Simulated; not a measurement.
# Ca2Br2H2, PBE: a self-consistent calculation at fixed positions

Program: an electronic-structure code (development build), plane waves with its own PAW datasets. The cell is a crystal's, with a point defect. It was generated, and needn't be a real material.

## Input

Lengths are in Å, energies in eV and positions fractional. Keys for the starting density, mixing and convergence are left out.

```yaml
crystal:
  lattice:
    - [3.947774, -0.064342, -0.085022]
    - [-0.064342, 3.883507, 0.066525]
    - [-0.174341, 0.136412, 8.21338]
  atoms:
    - { symbol: Ca, position: [0.955349, 0.485024, 0.151798] }
    - { symbol: Br, position: [0.47852, 0.028959, 0.870838] }
    - { symbol: H, position: [0.984058, 0.007052, 0.993655] }
    - { symbol: H, position: [0.523397, 0.468353, 4.9e-05] }
    - { symbol: Br, position: [0.012468, 0.503358, 0.676946] }
    - { symbol: Ca, position: [0.513582, 0.027734, 0.344015] }
kpoints:
  mp_grid: { grid: [5, 5, 3], shift: [0.0, 0.0, 0.5] }
magnetization:
  spin_polarized: false
scf:
  occupations: { method: fermi_dirac }
  lower_state_search: "off"
hamiltonian:
  pseudopotentials: { kind: paw }
  xc: pbe
basis:
  ecutwfc: 420
```

## Result

- Free energy: -9230.1173 eV per cell, -1538.3529 eV per atom (its zero depends on the PAW datasets)
- Energy extrapolated to zero smearing: -9230.0556 eV per cell
- Valence electrons: 36
- k-points at the start of the run: 38
- Spin: not polarised

Electrons near each atom are the smooth valence density's integral over a sphere (radii in Å: Ca 1.40, Br 1.40, H 0.66). The spheres may overlap, only waves up to 11 Å⁻¹ are summed, and the values aren't ionic charges.

| Atom | Electrons |
|---|---|
| Ca 1 | 8.57 |
| Br 2 | 5.92 |
| H 3 | 0.56 |
| H 4 | 0.57 |
| Br 5 | 5.99 |
| Ca 6 | 8.41 |

Long-wave Fourier components of the smooth valence density, as the integral over the cell of the density times exp(-iG·r), in electrons:

| h k l | d, Å | Re | Im |
|---|---|---|---|
| 0 0 1 | 8.204 | 3.63 | -4.56 |
| 0 0 2 | 4.102 | -6.32 | 0.45 |
| 1 0 0 | 3.944 | 0.00 | 1.76 |
| 0 1 0 | 3.880 | -0.32 | -2.57 |
| 1 0 -1 | 3.614 | 0.29 | -0.28 |
| 0 1 1 | 3.553 | -3.84 | -1.12 |
| 1 0 1 | 3.498 | 5.22 | 1.67 |
| 0 1 -1 | 3.464 | -1.92 | 0.29 |
| 1 0 -2 | 2.904 | -2.34 | 14.3 |
| 0 1 2 | 2.866 | 2.11 | 15.0 |
| 1 -1 0 | 2.811 | -13.8 | -2.17 |
| 1 0 2 | 2.785 | 0.09 | -14.3 |
| 0 1 -2 | 2.774 | 0.32 | -13.7 |
| 0 0 3 | 2.735 | 1.93 | -1.31 |

This state isn't known to be the ground state.
